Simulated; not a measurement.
# CdCrF6, r2SCAN: a self-consistent calculation at fixed positions

Program: an electronic-structure code (development build), plane waves with its own PAW datasets. The cell matches entry 1525283 of the Crystallography Open Database, at 0.989 times its volume per atom.

## Input

Lengths are in Å, energies in eV and positions fractional. Keys for the starting density, mixing and convergence are left out.

```yaml
crystal:
  lattice:
    - [2.56089654, 1.47853411, 4.67505115]
    - [-2.56089654, 1.47853411, 4.67505115]
    - [0.0, -2.95706823, 4.67505115]
  atoms:
    - { symbol: Cd, position: [0.5, 0.5, 0.5] }
    - { symbol: Cr, position: [0.0, 0.0, 0.0] }
    - { symbol: F, position: [0.22, 0.63, 0.925] }
    - { symbol: F, position: [0.925, 0.22, 0.63] }
    - { symbol: F, position: [0.63, 0.925, 0.22] }
    - { symbol: F, position: [0.78, 0.37, 0.075] }
    - { symbol: F, position: [0.075, 0.78, 0.37] }
    - { symbol: F, position: [0.37, 0.075, 0.78] }
kpoints:
  mp_grid: { grid: [4, 4, 4], shift: [0.5, 0.5, 0.5] }
magnetization:
  spin_polarized: false
scf:
  occupations: { method: methfessel_paxton, width: 0.112 }
  lower_state_search: "off"
hamiltonian:
  pseudopotentials: { kind: paw }
  xc: r2scan
basis:
  ecutwfc: 500
```

## Result

- Free energy: -16511.5509 eV per cell, -2063.9439 eV per atom (its zero depends on the PAW datasets)
- Energy extrapolated to zero smearing: -16511.5404 eV per cell
- Valence electrons: 76
- k-points at the start of the run: 12
- Spin: not polarised

Electrons near each atom are the smooth valence density's integral over a sphere (radii in Å: Cd 1.40, Cr 1.40, F 0.96). The spheres may overlap, only waves up to 11 Å⁻¹ are summed, and the values aren't ionic charges.

| Atom | Electrons |
|---|---|
| Cd 1 | 18.56 |
| Cr 2 | 14.98 |
| F 3 | 6.73 |
| F 4 | 6.73 |
| F 5 | 6.73 |
| F 6 | 6.73 |
| F 7 | 6.73 |
| F 8 | 6.73 |

Long-wave Fourier components of the smooth valence density, as its integral over the cell times exp(-iG·r), in electrons:

| h k l | d, Å | Re | Im |
|---|---|---|---|
| 1 1 1 | 4.675 | 0.78 | 0.00 |
| 1 0 0 | 4.229 | -0.17 | 0.00 |
| 0 0 1 | 4.229 | -0.17 | 0.00 |
| 0 1 0 | 4.229 | -0.17 | 0.00 |
| 1 0 1 | 3.749 | 28.4 | 0.00 |
| 0 1 1 | 3.749 | 28.4 | 0.00 |
| 1 1 0 | 3.749 | 28.4 | 0.00 |
| 1 1 2 | 2.751 | 19.8 | 0.00 |
| 2 1 1 | 2.751 | 19.8 | 0.00 |
| 1 2 1 | 2.751 | 19.8 | 0.00 |
| 0 1 -1 | 2.561 | 6.27 | 0.00 |
| 1 0 -1 | 2.561 | 6.27 | 0.00 |
| 1 -1 0 | 2.561 | 6.27 | 0.00 |
| 2 1 2 | 2.371 | -6.53 | 0.00 |

This state isn't known to be the ground state.
